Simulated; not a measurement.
# Ir2CB2Ce, PBE: a self-consistent calculation at fixed positions

Program: an electronic-structure code (development build), plane waves with its own PAW datasets. The cell is strained, with displaced atoms. It was generated, and needn't be a real material.

## Input

Lengths are in Å, energies in eV and positions fractional. Keys for the starting density, mixing and convergence are left out.

```yaml
crystal:
  lattice:
    - [0.033721, 3.948985, -0.022219]
    - [3.989784, 0.033721, 0.017986]
    - [1.987554, 2.021246, -5.324024]
  atoms:
    - { symbol: Ir, position: [0.743947, 0.250867, 0.496312], spin: 1.0 }
    - { symbol: Ir, position: [0.221116, 0.757975, 0.493704], spin: 1.0 }
    - { symbol: C, position: [0.983004, 0.015348, 0.02931], spin: 0.0 }
    - { symbol: B, position: [0.146391, 0.141021, 0.70174], spin: 0.0 }
    - { symbol: B, position: [0.82363, 0.863477, 0.300073], spin: 0.0 }
    - { symbol: Ce, position: [0.487146, 0.485405, 0.009414], spin: 1.0 }
kpoints:
  mp_grid: { grid: [5, 5, 4], shift: [0.5, 0.5, 0.5] }
magnetization:
  spin_polarized: true
scf:
  occupations: { method: gaussian, width: 0.0271 }
hamiltonian:
  pseudopotentials: { kind: paw }
  xc: pbe
basis:
  ecutwfc: 420
```

## Result

- Free energy: -31011.6689 eV per cell, -5168.6115 eV per atom (its zero depends on the PAW datasets)
- Energy extrapolated to zero smearing: -31011.6683 eV per cell
- Valence electrons: 56
- k-points at the start of the run: 50
- Spin: collinear
- Total spin moment of the cell: about -0.1 μB

Electrons near each atom are the smooth valence density's integral over a sphere (radii in Å: Ir 1.40, C 1.06, B 1.15, Ce 1.40). The spheres may overlap, only waves up to 11 Å⁻¹ are summed, and the values aren't ionic charges. The spin moments are the program's own, from other spheres that don't overlap.

| Atom | Electrons | Spin moment, μB |
|---|---|---|
| Ir 1 | 16.17 | 0.01 |
| Ir 2 | 16.16 | 0.01 |
| C 3 | 3.98 | 0.01 |
| B 4 | 2.96 | 0.00 |
| B 5 | 3.54 | 0.00 |
| Ce 6 | 9.25 | -0.11 |

Long-wave Fourier components of the smooth valence density, as its integral over the cell times exp(-iG·r), in electrons:

| h k l | d, Å | Re | Im |
|---|---|---|---|
| 0 0 1 | 5.322 | -17.9 | -2.02 |
| 0 1 0 | 3.747 | -0.46 | -0.90 |
| 0 1 1 | 3.724 | -1.85 | -1.10 |
| 1 0 1 | 3.716 | -2.86 | -0.45 |
| 1 0 0 | 3.688 | 0.29 | 0.20 |
| 1 1 1 | 2.830 | -9.84 | -1.86 |
| 1 -1 0 | 2.783 | -9.66 | -1.86 |
| 0 1 -1 | 2.663 | -4.02 | -0.28 |
| 0 0 2 | 2.661 | 21.0 | -0.11 |
| 1 0 2 | 2.654 | -2.03 | -0.36 |
| 0 1 2 | 2.639 | -3.64 | -0.84 |
| 1 0 -1 | 2.624 | -4.60 | -0.14 |
| 1 1 2 | 2.501 | 20.2 | 1.70 |
| 1 1 0 | 2.497 | 20.4 | 1.90 |

This state isn't known to be the ground state. An open f shell has many self-consistent states, and a run often ends in a higher one.
